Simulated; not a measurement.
# Sc6Os2C8, PBE: a self-consistent calculation at fixed positions

Program: an electronic-structure code (development build), plane waves with its own PAW datasets. The cell is strained, with displaced atoms. It was generated, and needn't be a real material.

## Input

Lengths are in Å, energies in eV and positions fractional. Keys for the starting density, mixing and convergence are left out.

```yaml
crystal:
  lattice:
    - [0.019713, 4.392087, -0.104579]
    - [6.353138, -2.167928, 0.02772]
    - [1.744803, 0.157372, -6.312754]
  atoms:
    - { symbol: Sc, position: [0.476118, 0.00586, 0.003997] }
    - { symbol: Sc, position: [0.49202, 0.010707, 0.461584] }
    - { symbol: Sc, position: [0.190654, 0.367434, 0.90519] }
    - { symbol: Sc, position: [0.794323, 0.624514, 0.097648] }
    - { symbol: Sc, position: [0.209877, 0.376565, 0.424893] }
    - { symbol: Sc, position: [0.82438, 0.633596, 0.585707] }
    - { symbol: Os, position: [0.016605, 0.024952, 0.730364] }
    - { symbol: Os, position: [0.005641, 0.018084, 0.267903] }
    - { symbol: C, position: [0.816007, 0.274026, 0.68167] }
    - { symbol: C, position: [0.531345, 0.72977, 0.317536] }
    - { symbol: C, position: [0.191756, 0.73855, 0.299289] }
    - { symbol: C, position: [0.500261, 0.287408, 0.677451] }
    - { symbol: C, position: [0.56995, 0.755544, 0.821258] }
    - { symbol: C, position: [0.781803, 0.270789, 0.203941] }
    - { symbol: C, position: [0.478761, 0.276403, 0.190136] }
    - { symbol: C, position: [0.207341, 0.746681, 0.784945] }
kpoints:
  mp_grid: { grid: [4, 3, 3], shift: [0.5, 0.5, 0.5] }
magnetization:
  spin_polarized: false
scf:
  occupations: { method: fermi_dirac }
  lower_state_search: "off"
hamiltonian:
  pseudopotentials: { kind: paw }
  xc: pbe
basis:
  ecutwfc: 420
```

## Result

- Free energy: -37595.3857 eV per cell, -2349.7116 eV per atom (its zero depends on the PAW datasets)
- Energy extrapolated to zero smearing: -37595.2946 eV per cell
- Valence electrons: 130
- k-points at the start of the run: 18
- Spin: not polarised

Electrons near each atom are the smooth valence density's integral over a sphere (radii in Å: Sc 1.40, Os 1.40, C 1.06). The spheres may overlap, only waves up to 11 Å⁻¹ are summed, and the values aren't ionic charges.

| Atom | Electrons |
|---|---|
| Sc 1 | 10.04 |
| Sc 2 | 10.42 |
| Sc 3 | 9.98 |
| Sc 4 | 10.10 |
| Sc 5 | 10.28 |
| Sc 6 | 10.17 |
| Os 7 | 15.29 |
| Os 8 | 15.29 |
| C 9 | 4.27 |
| C 10 | 4.07 |
| C 11 | 4.08 |
| C 12 | 4.25 |
| C 13 | 3.94 |
| C 14 | 4.37 |
| C 15 | 4.43 |
| C 16 | 3.89 |

Long-wave Fourier components of the smooth valence density, as its integral over the cell times exp(-iG·r), in electrons:

| h k l | d, Å | Re | Im |
|---|---|---|---|
| 0 0 1 | 6.301 | -4.99 | -2.34 |
| 0 1 0 | 6.127 | 17.1 | -4.39 |
| 0 1 1 | 5.141 | -0.55 | -1.20 |
| 1 -1 0 | 4.137 | 14.1 | -2.09 |
| 1 0 0 | 4.126 | 10.3 | -2.17 |
| 0 1 -1 | 3.898 | -2.34 | 2.28 |
| 1 0 1 | 3.688 | -2.05 | 4.09 |
| 1 -1 -1 | 3.534 | -0.42 | -1.74 |
| 1 -1 1 | 3.387 | -3.22 | 1.27 |
| 1 0 -1 | 3.255 | -4.55 | -3.06 |
| 0 1 2 | 3.171 | -8.35 | 4.72 |
| 0 0 2 | 3.150 | -8.74 | 1.35 |
| 0 2 1 | 3.104 | -3.19 | -1.68 |
| 0 2 0 | 3.063 | 11.2 | -4.09 |

This state isn't known to be the ground state.
